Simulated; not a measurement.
# Si2CeCo2, r2SCAN: a self-consistent calculation at fixed positions

Program: an electronic-structure code (development build), plane waves with its own PAW datasets. The cell matches entry 1540263 of the Crystallography Open Database, at 1.043 times its volume per atom.

## Input

Lengths are in Å, energies in eV and positions fractional. Keys for the starting density, mixing and convergence are left out.

```yaml
crystal:
  lattice:
    - [-2.00803443, 2.00803443, 4.95923656]
    - [2.00803443, -2.00803443, 4.95923656]
    - [2.00803443, 2.00803443, -4.95923656]
  atoms:
    - { symbol: Si, position: [0.377, 0.377, 0.0], spin: 0.0 }
    - { symbol: Si, position: [0.623, 0.623, 0.0], spin: 0.0 }
    - { symbol: Ce, position: [0.0, 0.0, 0.0], spin: 1.0 }
    - { symbol: Co, position: [0.75, 0.25, 0.5], spin: -3.0 }
    - { symbol: Co, position: [0.25, 0.75, 0.5], spin: 3.0 }
kpoints:
  mp_grid: { grid: [5, 5, 6], shift: [0.5, 0.5, 0.5] }
magnetization:
  spin_polarized: true
scf:
  occupations: { method: methfessel_paxton, width: 0.0769 }
hamiltonian:
  pseudopotentials: { kind: paw }
  xc: r2scan
basis:
  ecutwfc: 500
```

## Result

- Free energy: -18134.1353 eV per cell, -3626.8271 eV per atom (its zero depends on the PAW datasets)
- Energy extrapolated to zero smearing: -18134.1355 eV per cell
- Valence electrons: 54
- k-points at the start of the run: 75 (the crystal's symmetry wasn't imposed)
- Spin: collinear
- Total spin moment of the cell: about 0.4 μB

Electrons near each atom are the smooth valence density's integral over a sphere (radii in Å: Si 1.40, Ce 1.40, Co 1.39). The spheres may overlap, only waves up to 11 Å⁻¹ are summed, and the values aren't ionic charges. The spin moments are the program's own, from other spheres that don't overlap.

| Atom | Electrons | Spin moment, μB |
|---|---|---|
| Si 1 | 3.68 | -0.01 |
| Si 2 | 3.68 | -0.01 |
| Ce 3 | 9.33 | 0.50 |
| Co 4 | 16.77 | -1.14 |
| Co 5 | 16.78 | 1.00 |

Long-wave Fourier components of the smooth valence density, as its integral over the cell times exp(-iG·r), in electrons:

| h k l | d, Å | Re | Im |
|---|---|---|---|
| 1 1 -1 | 4.959 | -21.9 | 0.00 |
| 0 1 0 | 3.723 | 3.67 | 0.01 |
| 0 1 -1 | 3.723 | 3.67 | 0.00 |
| 1 0 0 | 3.723 | 3.67 | -0.01 |
| 1 0 -1 | 3.723 | 3.67 | 0.00 |
| 0 0 1 | 2.840 | -18.7 | 0.00 |
| 1 -1 0 | 2.840 | -18.7 | 0.00 |
| 1 2 -2 | 2.553 | 4.05 | 0.00 |
| 1 2 -1 | 2.553 | 4.05 | 0.00 |
| 2 1 -2 | 2.553 | 4.05 | 0.00 |
| 2 1 -1 | 2.553 | 4.05 | 0.00 |
| 2 2 -2 | 2.480 | 24.3 | 0.00 |
| 0 2 -1 | 2.464 | 25.4 | 0.00 |
| 1 1 0 | 2.464 | 25.4 | 0.00 |

This state isn't known to be the ground state. An open f shell has many self-consistent states, and a run often ends in a higher one.
